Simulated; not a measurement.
# FeNi, a composed functional +U: a self-consistent calculation at fixed positions

Program: an electronic-structure code (development build), plane waves with its own PAW datasets. The cell matches entry 9010017 of the Crystallography Open Database, at 1.026 times its volume per atom.

## Input

Lengths are in Å, energies in eV and positions fractional. Keys for the starting density, mixing and convergence are left out.

```yaml
crystal:
  lattice:
    - [2.55501464, 0.0, 0.0]
    - [0.0, 2.55501464, 0.0]
    - [0.0, 0.0, 3.61313164]
  atoms:
    - { symbol: Fe, position: [0.0, 0.0, 0.0] }
    - { symbol: Ni, position: [0.5, 0.5, 0.5] }
kpoints:
  mp_grid: { grid: [7, 7, 5], shift: [0.0, 0.0, 0.0] }
magnetization:
  spin_polarized: false
scf:
  occupations: { method: tetrahedron }
  lower_state_search: "off"
hamiltonian:
  pseudopotentials: { kind: paw }
  xc: { exchange: r2scan, correlation: pbesol }
  hubbard:
    projectors: all-electron-ortho-atomic
    sites: [{ species: Fe, l: d, u_eff: 6.09 }]
basis:
  ecutwfc: 500
```

## Result

- Free energy: -10333.2529 eV per cell, -5166.6265 eV per atom (its zero depends on the PAW datasets)
- Valence electrons: 34
- k-points at the start of the run: 30
- Spin: not polarised

Electrons near each atom are the smooth valence density's integral over a sphere (radii in Å: Fe 1.40, Ni 1.38). The spheres may overlap, only waves up to 11 Å⁻¹ are summed, and the values aren't ionic charges.

| Atom | Electrons |
|---|---|
| Fe 1 | 15.84 |
| Ni 2 | 17.92 |

Eigenvalues of the Hubbard occupation matrices (for one spin):

- Fe 1 3d: 0.24 0.24 0.95 0.96 0.98

Long-wave Fourier components of the smooth valence density, as its integral over the cell times exp(-iG·r), in electrons:

| h k l | d, Å | Re | Im |
|---|---|---|---|
| 0 0 1 | 3.613 | -2.16 | 0.00 |
| 0 1 0 | 2.555 | -2.24 | 0.00 |
| 1 0 0 | 2.555 | -2.24 | 0.00 |
| 0 1 1 | 2.086 | 19.6 | 0.00 |
| 0 1 -1 | 2.086 | 19.6 | 0.00 |
| 1 0 1 | 2.086 | 19.6 | 0.00 |
| 1 0 -1 | 2.086 | 19.6 | 0.00 |
| 1 1 0 | 1.807 | 17.1 | 0.00 |
| 1 -1 0 | 1.807 | 17.1 | 0.00 |
| 0 0 2 | 1.807 | 17.5 | 0.00 |
| 1 1 1 | 1.616 | -2.01 | 0.00 |
| 1 1 -1 | 1.616 | -2.01 | 0.00 |
| 1 -1 1 | 1.616 | -2.01 | 0.00 |
| 1 -1 -1 | 1.616 | -2.01 | 0.00 |

A later search on this cell and these settings reached a state 547 meV per atom lower, so the state above isn't the ground state.
